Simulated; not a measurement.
# CaF6Ti, PBE: a self-consistent calculation at fixed positions

Program: an electronic-structure code (development build), plane waves with its own PAW datasets. The cell is strained, with displaced atoms. It was generated, and needn't be a real material.

## Input

Lengths are in Å, energies in eV and positions fractional. Keys for the starting density, mixing and convergence are left out.

```yaml
crystal:
  lattice:
    - [2.808964, 1.718613, 4.765424]
    - [-2.681077, 1.706348, 4.691446]
    - [-2.755642, -4.914736, -0.117898]
  atoms:
    - { symbol: Ca, position: [0.004134, 0.499164, 0.503573] }
    - { symbol: F, position: [0.476389, 0.720354, 0.243647] }
    - { symbol: F, position: [0.950122, 0.23825, 0.711523] }
    - { symbol: F, position: [0.965765, 0.215809, 0.238843] }
    - { symbol: F, position: [0.549607, 0.258697, 0.782185] }
    - { symbol: F, position: [0.037613, 0.768063, 0.77598] }
    - { symbol: F, position: [0.030331, 0.776652, 0.268798] }
    - { symbol: Ti, position: [0.989508, 0.998518, 0.989831] }
kpoints:
  mp_grid: { grid: [5, 4, 4], shift: [0.5, 0.5, 0.0] }
magnetization:
  spin_polarized: false
scf:
  occupations: { method: fermi_dirac }
  lower_state_search: "off"
hamiltonian:
  pseudopotentials: { kind: paw }
  xc: pbe
basis:
  ecutwfc: 420
```

## Result

- Free energy: -9177.7737 eV per cell, -1147.2217 eV per atom (its zero depends on the PAW datasets)
- Energy extrapolated to zero smearing: -9177.7737 eV per cell
- Valence electrons: 64
- k-points at the start of the run: 40
- Spin: not polarised

Electrons near each atom are the smooth valence density's integral over a sphere (radii in Å: Ca 1.40, F 0.96, Ti 1.40). The spheres may overlap, only waves up to 11 Å⁻¹ are summed, and the values aren't ionic charges.

| Atom | Electrons |
|---|---|
| Ca 1 | 8.82 |
| F 2 | 6.75 |
| F 3 | 6.73 |
| F 4 | 6.77 |
| F 5 | 6.79 |
| F 6 | 6.81 |
| F 7 | 6.74 |
| Ti 8 | 12.86 |

Long-wave Fourier components of the smooth valence density, as its integral over the cell times exp(-iG·r), in electrons:

| h k l | d, Å | Re | Im |
|---|---|---|---|
| 1 1 0 | 4.698 | 15.7 | 0.92 |
| 1 0 -1 | 4.597 | 2.57 | -0.03 |
| 0 0 1 | 4.588 | 2.35 | 0.31 |
| 0 1 0 | 4.519 | 3.72 | -0.01 |
| 1 1 -1 | 4.090 | 27.2 | 2.53 |
| 1 0 0 | 3.970 | 27.1 | 1.98 |
| 0 1 1 | 3.896 | 26.9 | 0.45 |
| 2 1 -1 | 2.894 | 2.40 | 1.14 |
| 1 2 0 | 2.828 | 3.23 | 0.44 |
| 1 1 1 | 2.819 | 2.39 | 2.38 |
| 1 0 -2 | 2.815 | 1.52 | 0.32 |
| 0 1 -1 | 2.805 | 1.57 | 0.40 |
| 1 -1 -1 | 2.744 | 1.41 | 1.24 |
| 2 2 -1 | 2.479 | 7.32 | 1.81 |

This state isn't known to be the ground state.
